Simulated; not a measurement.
# Eu2F2Bi2Se4Ge, PBE: a self-consistent calculation at fixed positions

Program: an electronic-structure code (development build), plane waves with its own PAW datasets. The cell is a crystal's, with a point defect. It was generated, and needn't be a real material.

## Input

Lengths are in Å, energies in eV and positions fractional. Keys for the starting density, mixing and convergence are left out.

```yaml
crystal:
  lattice:
    - [4.345494, 0.071022, -0.056411]
    - [0.071022, 4.155855, 0.085061]
    - [-0.191043, 0.28807, 14.568109]
  atoms:
    - { symbol: Eu, position: [0.242852, 0.244339, 0.096372] }
    - { symbol: Eu, position: [0.76541, 0.729194, 0.896048] }
    - { symbol: F, position: [0.735672, 0.276272, 0.997494] }
    - { symbol: F, position: [0.249561, 0.772107, 0.99836] }
    - { symbol: Bi, position: [0.272972, 0.238111, 0.631981] }
    - { symbol: Bi, position: [0.745344, 0.764113, 0.375825] }
    - { symbol: Se, position: [0.221224, 0.268831, 0.379329] }
    - { symbol: Se, position: [0.735962, 0.733123, 0.614728] }
    - { symbol: Se, position: [0.258472, 0.231747, 0.807114] }
    - { symbol: Se, position: [0.764023, 0.732479, 0.190465] }
    - { symbol: Ge, position: [0.341302, 0.740648, 0.502773] }
kpoints:
  mp_grid: { grid: [4, 4, 2], shift: [0.5, 0.0, 0.5] }
magnetization:
  spin_polarized: false
scf:
  occupations: { method: fermi_dirac }
  lower_state_search: "off"
hamiltonian:
  pseudopotentials: { kind: paw }
  xc: pbe
basis:
  ecutwfc: 420
```

## Result

- Free energy: -70108.5523 eV per cell, -6373.5048 eV per atom (its zero depends on the PAW datasets)
- Energy extrapolated to zero smearing: -70107.6056 eV per cell
- Valence electrons: 156
- k-points at the start of the run: 16
- Spin: not polarised

Electrons near each atom are the smooth valence density's integral over a sphere (radii in Å: Eu 1.40, F 0.96, Bi 1.40, Se 1.40, Ge 1.40). The spheres may overlap, only waves up to 11 Å⁻¹ are summed, and the values aren't ionic charges.

| Atom | Electrons |
|---|---|
| Eu 1 | 14.62 |
| Eu 2 | 14.65 |
| F 3 | 6.69 |
| F 4 | 6.69 |
| Bi 5 | 12.88 |
| Bi 6 | 12.86 |
| Se 7 | 14.98 |
| Se 8 | 15.10 |
| Se 9 | 15.09 |
| Se 10 | 15.00 |
| Ge 11 | 13.16 |

Long-wave Fourier components of the smooth valence density, as its integral over the cell times exp(-iG·r), in electrons:

| h k l | d, Å | Re | Im |
|---|---|---|---|
| 0 0 1 | 14.555 | -5.32 | 1.17 |
| 0 0 2 | 7.278 | 15.1 | 0.14 |
| 0 0 3 | 4.852 | 1.58 | -0.32 |
| 1 0 0 | 4.343 | -5.13 | -9.45 |
| 1 0 -1 | 4.192 | -0.25 | 13.1 |
| 0 1 0 | 4.152 | -3.10 | 11.2 |
| 1 0 1 | 4.131 | 15.1 | 3.75 |
| 0 1 1 | 4.036 | 7.69 | -10.4 |
| 0 1 -1 | 3.950 | -6.46 | -13.4 |
| 1 0 -2 | 3.774 | -5.80 | -12.0 |
| 1 0 2 | 3.685 | -6.16 | -4.06 |
| 0 1 2 | 3.671 | -0.59 | 11.8 |
| 0 0 4 | 3.639 | -35.6 | -1.72 |
| 0 1 -2 | 3.544 | -2.48 | 11.5 |

This state isn't known to be the ground state.
